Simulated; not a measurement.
# GaTb, PBE: a self-consistent calculation at fixed positions

Program: an electronic-structure code (development build), plane waves with its own PAW datasets. The cell is a known structure type with other elements put in, then strained and with its atoms displaced. It was generated, and needn't be a real material.

## Input

Lengths are in Å, energies in eV and positions fractional. Keys for the starting density, mixing and convergence are left out.

```yaml
crystal:
  lattice:
    - [3.561637, -0.050318, 0.051107]
    - [-0.050318, 3.593849, 0.001969]
    - [0.051107, 0.001969, 3.60618]
  atoms:
    - { symbol: Ga, position: [0.048244, 0.958405, 0.924971] }
    - { symbol: Tb, position: [0.53265, 0.53704, 0.510663] }
kpoints:
  mp_grid: { grid: [5, 5, 5], shift: [0.0, 0.5, 0.5] }
magnetization:
  spin_polarized: false
scf:
  occupations: { method: fermi_dirac }
  lower_state_search: "off"
hamiltonian:
  pseudopotentials: { kind: paw }
  xc: pbe
basis:
  ecutwfc: 420
```

## Result

- Free energy: -13722.6560 eV per cell, -6861.3280 eV per atom (its zero depends on the PAW datasets)
- Energy extrapolated to zero smearing: -13722.2809 eV per cell
- Valence electrons: 32
- k-points at the start of the run: 63
- Spin: not polarised

Electrons near each atom are the smooth valence density's integral over a sphere (radii in Å: Ga 1.40, Tb 1.40). The spheres may overlap, only waves up to 11 Å⁻¹ are summed, and the values aren't ionic charges.

| Atom | Electrons |
|---|---|
| Ga 1 | 12.02 |
| Tb 2 | 16.94 |

Long-wave Fourier components of the smooth valence density, as its integral over the cell times exp(-iG·r), in electrons:

| h k l | d, Å | Re | Im |
|---|---|---|---|
| 0 0 1 | 3.605 | -4.26 | 5.48 |
| 0 1 0 | 3.593 | -3.16 | 5.66 |
| 1 0 0 | 3.559 | -3.33 | -0.31 |
| 1 0 1 | 2.570 | 18.0 | -1.35 |
| 1 -1 0 | 2.565 | 17.1 | -4.15 |
| 0 1 1 | 2.547 | 15.7 | 2.51 |
| 0 1 -1 | 2.543 | 18.0 | -3.38 |
| 1 0 -1 | 2.498 | 15.6 | -7.03 |
| 1 1 0 | 2.494 | 17.1 | -4.54 |
| 1 -1 1 | 2.109 | -1.23 | -0.34 |
| 1 1 1 | 2.071 | -0.77 | 6.90 |
| 1 -1 -1 | 2.071 | -4.58 | -6.83 |
| 1 1 -1 | 2.031 | -1.38 | -0.52 |
| 0 0 2 | 1.802 | 10.3 | 4.24 |

This state isn't known to be the ground state.
